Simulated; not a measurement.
# O2LiCr, r2SCAN with spin-orbit coupling: a self-consistent calculation at fixed positions

Program: an electronic-structure code (development build), plane waves with its own PAW datasets. The cell is strained, with displaced atoms. It was generated, and needn't be a real material.

## Input

Lengths are in Å, energies in eV and positions fractional. Keys for the starting density, mixing and convergence are left out.

```yaml
crystal:
  lattice:
    - [2.935502, -0.021299, -0.021445]
    - [-1.486196, 2.491288, 0.016192]
    - [-0.023263, -1.643284, 4.769907]
  atoms:
    - { symbol: O, position: [0.21836, 0.480537, 0.714355] }
    - { symbol: O, position: [0.723427, 0.528447, 0.261769] }
    - { symbol: Li, position: [0.045899, 0.993475, 0.992808] }
    - { symbol: Cr, position: [0.509597, 0.978227, 0.5284], spin: 3, spin_axis: [-0.00461, -0.32572, 0.94546] }
kpoints:
  mp_grid: { grid: [7, 8, 4], shift: [0.0, 0.0, 0.5] }
magnetization:
  noncollinear: true
  spin_orbit: true
scf:
  occupations: { method: fermi_dirac }
hamiltonian:
  pseudopotentials: { kind: paw_fr }
  xc: r2scan
basis:
  ecutwfc: 500
```

## Result

- Free energy: -4727.5578 eV per cell, -1181.8895 eV per atom (its zero depends on the PAW datasets)
- Energy extrapolated to zero smearing: -4727.5578 eV per cell
- Valence electrons: 29
- k-points at the start of the run: 224
- Spin: spinor wavefunctions
- Total spin moment of the cell: about (0.0, -1.0, 2.8) μB

Electrons near each atom are the smooth valence density's integral over a sphere (radii in Å: O 0.95, Li 1.40, Cr 1.40). The spheres may overlap, only waves up to 11 Å⁻¹ are summed, and the values aren't ionic charges. The spin moments are the program's own, under a smooth weight round each atom that overlaps its neighbours', so an atom can show some of a neighbour's spin and they needn't add up to the total.

| Atom | Electrons | Spin moment (x, y, z), μB |
|---|---|---|
| O 1 | 5.92 | 0.00, -0.20, 0.57 |
| O 2 | 5.74 | 0.00, -0.09, 0.27 |
| Li 3 | 3.49 | 0.00, -0.01, 0.03 |
| Cr 4 | 14.50 | -0.01, -0.84, 2.44 |

Long-wave Fourier components of the smooth valence density, as the integral over the cell of the density times exp(-iG·r), in electrons:

| h k l | d, Å | Re | Im |
|---|---|---|---|
| 0 0 1 | 4.773 | -10.6 | 1.95 |
| 1 -1 0 | 2.510 | -5.40 | 1.29 |
| 1 0 0 | 2.468 | -6.36 | -0.01 |
| 0 1 -1 | 2.442 | -5.97 | -2.46 |
| 0 0 2 | 2.387 | 1.90 | -3.72 |
| 1 -1 1 | 2.385 | 1.66 | -5.54 |
| 1 0 -1 | 2.376 | 1.96 | -0.43 |
| 0 1 0 | 2.347 | 2.02 | 1.35 |
| 1 -1 -1 | 2.088 | 14.6 | 0.17 |
| 1 0 1 | 2.045 | 14.1 | -0.40 |
| 0 1 -2 | 2.035 | 13.6 | 2.04 |
| 1 0 -2 | 1.897 | -3.11 | -2.30 |
| 1 -1 2 | 1.887 | -3.02 | 3.24 |
| 0 1 1 | 1.879 | -3.14 | 0.41 |

This state isn't known to be the ground state.
